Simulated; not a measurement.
# YGa4Ti2, LDA with spin-orbit coupling: a self-consistent calculation at fixed positions

Program: an electronic-structure code (development build), plane waves with its own PAW datasets. The cell is strained, with displaced atoms. It was generated, and needn't be a real material.

## Input

Lengths are in Å, energies in eV and positions fractional. Keys for the starting density, mixing and convergence are left out.

```yaml
crystal:
  lattice:
    - [-3.363768, 3.375821, 2.788637]
    - [3.344858, -3.356256, 2.741546]
    - [3.337829, 3.330317, -2.764691]
  atoms:
    - { symbol: "Y", position: [0.999457, 0.974023, 0.987011] }
    - { symbol: Ga, position: [0.308082, 0.260008, 0.621872] }
    - { symbol: Ga, position: [0.337474, 0.7394, 0.043369] }
    - { symbol: Ga, position: [0.696404, 0.727117, 0.38509] }
    - { symbol: Ga, position: [0.689295, 0.301874, 0.950451] }
    - { symbol: Ti, position: [0.773458, 0.223756, 0.516393] }
    - { symbol: Ti, position: [0.192862, 0.733721, 0.474282] }
kpoints:
  mp_grid: { grid: [4, 4, 4], shift: [0.5, 0.5, 0.5] }
magnetization:
  noncollinear: true
  spin_orbit: true
scf:
  occupations: { method: fermi_dirac }
hamiltonian:
  pseudopotentials: { kind: paw_fr }
  xc: lda
basis:
  ecutwfc: 420
```

## Result

- Free energy: -23477.7658 eV per cell, -3353.9665 eV per atom (its zero depends on the PAW datasets)
- Energy extrapolated to zero smearing: -23477.6633 eV per cell
- Valence electrons: 87
- k-points at the start of the run: 32
- Spin: spinor wavefunctions, with every site's spin moment under 0.01 μB

Electrons near each atom are the smooth valence density's integral over a sphere (radii in Å: Y 1.40, Ga 1.40, Ti 1.40). The spheres may overlap, only waves up to 11 Å⁻¹ are summed, and the values aren't ionic charges.

| Atom | Electrons |
|---|---|
| Y 1 | 8.94 |
| Ga 2 | 12.38 |
| Ga 3 | 12.33 |
| Ga 4 | 12.36 |
| Ga 5 | 12.38 |
| Ti 6 | 11.08 |
| Ti 7 | 10.98 |

Long-wave Fourier components of the smooth valence density, as its integral over the cell times exp(-iG·r), in electrons:

| h k l | d, Å | Re | Im |
|---|---|---|---|
| 1 -1 0 | 4.752 | -6.80 | -2.72 |
| 0 0 1 | 4.715 | -6.37 | 0.86 |
| 1 0 0 | 4.281 | -4.94 | 1.45 |
| 1 0 -1 | 4.275 | -6.72 | -0.43 |
| 0 1 -1 | 4.252 | -18.3 | 1.00 |
| 0 1 0 | 4.246 | 1.53 | 1.73 |
| 1 -1 1 | 3.353 | -1.29 | -0.36 |
| 1 -1 -1 | 3.341 | -13.6 | -2.24 |
| 1 1 -1 | 2.765 | 25.3 | -5.65 |
| 2 -1 0 | 2.652 | 3.44 | -1.19 |
| 2 -1 -1 | 2.647 | 19.5 | -1.39 |
| 1 0 1 | 2.632 | 3.03 | -0.08 |
| 1 -2 1 | 2.631 | 12.0 | 2.73 |
| 1 0 -2 | 2.627 | 21.4 | -0.50 |

This state isn't known to be the ground state.
